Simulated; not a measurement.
# InAu3, PBEsol with spin-orbit coupling: a self-consistent calculation at fixed positions

Program: an electronic-structure code (development build), plane waves with its own PAW datasets. The cell is a known structure type with other elements put in, at an estimated volume. It was generated, and needn't be a real material.

## Input

Lengths are in Å, energies in eV and positions fractional. Keys for the starting density, mixing and convergence are left out.

```yaml
crystal:
  lattice:
    - [4.255747, 0.0, 0.0]
    - [0.0, 4.255747, 0.0]
    - [0.0, 0.0, 4.255747]
  atoms:
    - { symbol: In, position: [0.0, 0.0, 0.0] }
    - { symbol: Au, position: [0.0, 0.5, 0.5] }
    - { symbol: Au, position: [0.5, 0.0, 0.5] }
    - { symbol: Au, position: [0.5, 0.5, 0.0] }
kpoints:
  mp_grid: { grid: [4, 4, 4], shift: [0.0, 0.0, 0.0] }
magnetization:
  noncollinear: true
  spin_orbit: true
scf:
  occupations: { method: gaussian, width: 0.0243 }
hamiltonian:
  pseudopotentials: { kind: paw_fr }
  xc: pbesol
basis:
  ecutwfc: 420
```

## Result

- Free energy: -44659.0862 eV per cell, -11164.7716 eV per atom (its zero depends on the PAW datasets)
- Energy extrapolated to zero smearing: -44659.0854 eV per cell
- Valence electrons: 70
- k-points at the start of the run: 10
- Spin: spinor wavefunctions, with every site's spin moment under 0.01 μB

Electrons near each atom are the smooth valence density's integral over a sphere (radii in Å: In 1.40, Au 1.40). The spheres may overlap, only waves up to 11 Å⁻¹ are summed, and the values aren't ionic charges.

| Atom | Electrons |
|---|---|
| In 1 | 11.40 |
| Au 2 | 17.75 |
| Au 3 | 17.75 |
| Au 4 | 17.75 |

Long-wave Fourier components of the smooth valence density, as the integral over the cell of the density times exp(-iG·r), in electrons:

| h k l | d, Å | Re | Im |
|---|---|---|---|
| 0 0 1 | 4.256 | -5.18 | 0.00 |
| 0 1 0 | 4.256 | -5.18 | 0.00 |
| 1 0 0 | 4.256 | -5.18 | 0.00 |
| 0 1 1 | 3.009 | -4.18 | 0.00 |
| 0 1 -1 | 3.009 | -4.18 | 0.00 |
| 1 0 1 | 3.009 | -4.18 | 0.00 |
| 1 0 -1 | 3.009 | -4.18 | 0.00 |
| 1 1 0 | 3.009 | -4.18 | 0.00 |
| 1 -1 0 | 3.009 | -4.18 | 0.00 |
| 1 1 1 | 2.457 | 34.5 | 0.00 |
| 1 1 -1 | 2.457 | 34.5 | 0.00 |
| 1 -1 1 | 2.457 | 34.5 | 0.00 |
| 1 -1 -1 | 2.457 | 34.5 | 0.00 |
| 0 0 2 | 2.128 | 28.5 | 0.00 |

This state isn't known to be the ground state.
